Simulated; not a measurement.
# Cl15BrSn8, a composed functional: a self-consistent calculation at fixed positions

Program: an electronic-structure code (development build), plane waves with its own PAW datasets. The cell is a crystal's, with a point defect. It was generated, and needn't be a real material.

## Input

Lengths are in Å, energies in eV and positions fractional. Keys for the starting density, mixing and convergence are left out.

```yaml
crystal:
  lattice:
    - [7.925396, -0.127845, -0.020531]
    - [-0.151041, 9.079465, -0.094599]
    - [-0.023342, -0.091034, 8.947063]
  atoms:
    - { symbol: Cl, position: [0.027266, 0.854043, 0.127138] }
    - { symbol: Cl, position: [0.015677, 0.867577, 0.613033] }
    - { symbol: Cl, position: [0.975806, 0.154761, 0.362556] }
    - { symbol: Cl, position: [0.977153, 0.16377, 0.866006] }
    - { symbol: Cl, position: [0.520031, 0.639595, 0.127403] }
    - { symbol: Cl, position: [0.51405, 0.644187, 0.642132] }
    - { symbol: Cl, position: [0.495741, 0.345682, 0.384284] }
    - { symbol: Cl, position: [0.48733, 0.335501, 0.884938] }
    - { symbol: Cl, position: [0.658387, 0.069113, 0.121839] }
    - { symbol: Cl, position: [0.635317, 0.079182, 0.635673] }
    - { symbol: Cl, position: [0.358074, 0.931326, 0.366968] }
    - { symbol: Cl, position: [0.354679, 0.927066, 0.89206] }
    - { symbol: Cl, position: [0.144096, 0.399942, 0.125899] }
    - { symbol: Br, position: [0.143638, 0.439372, 0.607152] }
    - { symbol: Cl, position: [0.847647, 0.572892, 0.359112] }
    - { symbol: Cl, position: [0.846592, 0.56383, 0.85747] }
    - { symbol: Sn, position: [0.233868, 0.066619, 0.115972] }
    - { symbol: Sn, position: [0.234456, 0.062923, 0.62696] }
    - { symbol: Sn, position: [0.748899, 0.923889, 0.379993] }
    - { symbol: Sn, position: [0.76581, 0.925735, 0.896715] }
    - { symbol: Sn, position: [0.722034, 0.448451, 0.11709] }
    - { symbol: Sn, position: [0.72834, 0.438238, 0.611651] }
    - { symbol: Sn, position: [0.290023, 0.565801, 0.38028] }
    - { symbol: Sn, position: [0.295898, 0.568667, 0.885794] }
kpoints:
  mp_grid: { grid: [3, 2, 2], shift: [0.0, 0.0, 0.5] }
magnetization:
  spin_polarized: false
scf:
  occupations: { method: gaussian, width: 0.0135 }
  lower_state_search: "off"
hamiltonian:
  pseudopotentials: { kind: paw }
  xc: { exchange: { b88: 0.66, slater: 0.34 }, correlation: lyp }
basis:
  ecutwfc: 420
```

## Result

- Free energy: -66466.6467 eV per cell, -2769.4436 eV per atom (its zero depends on the PAW datasets)
- Energy extrapolated to zero smearing: -66466.6467 eV per cell
- Valence electrons: 224
- k-points at the start of the run: 6
- Spin: not polarised

Electrons near each atom are the smooth valence density's integral over a sphere (radii in Å: Cl 1.28, Br 1.40, Sn 1.40). The spheres may overlap, only waves up to 11 Å⁻¹ are summed, and the values aren't ionic charges.

| Atom | Electrons |
|---|---|
| Cl 1 | 6.20 |
| Cl 2 | 6.22 |
| Cl 3 | 6.15 |
| Cl 4 | 6.15 |
| Cl 5 | 6.26 |
| Cl 6 | 6.21 |
| Cl 7 | 6.19 |
| Cl 8 | 6.18 |
| Cl 9 | 6.21 |
| Cl 10 | 6.15 |
| Cl 11 | 6.18 |
| Cl 12 | 6.21 |
| Cl 13 | 6.15 |
| Br 14 | 6.11 |
| Cl 15 | 6.21 |
| Cl 16 | 6.21 |
| Sn 17 | 12.04 |
| Sn 18 | 11.98 |
| Sn 19 | 11.90 |
| Sn 20 | 11.95 |
| Sn 21 | 12.09 |
| Sn 22 | 12.01 |
| Sn 23 | 12.02 |
| Sn 24 | 11.94 |

Long-wave Fourier components of the smooth valence density, as its integral over the cell times exp(-iG·r), in electrons:

| h k l | d, Å | Re | Im |
|---|---|---|---|
| 0 1 0 | 9.074 | -0.46 | 0.10 |
| 0 0 1 | 8.945 | 2.34 | -2.18 |
| 1 0 0 | 7.922 | -7.45 | 2.20 |
| 0 1 -1 | 6.438 | 1.06 | -0.03 |
| 0 1 1 | 6.306 | 2.82 | -0.02 |
| 1 -1 0 | 6.067 | 16.0 | -0.78 |
| 1 0 -1 | 5.948 | -0.91 | 0.14 |
| 1 0 1 | 5.914 | -0.16 | -0.93 |
| 1 1 0 | 5.873 | 12.8 | -5.49 |
| 1 -1 1 | 5.044 | 4.05 | -0.15 |
| 1 -1 -1 | 4.999 | 0.78 | 2.30 |
| 1 1 -1 | 4.950 | -0.45 | -2.77 |
| 1 1 1 | 4.870 | 0.42 | 0.44 |
| 0 2 0 | 4.537 | 68.2 | -0.10 |

This state isn't known to be the ground state.
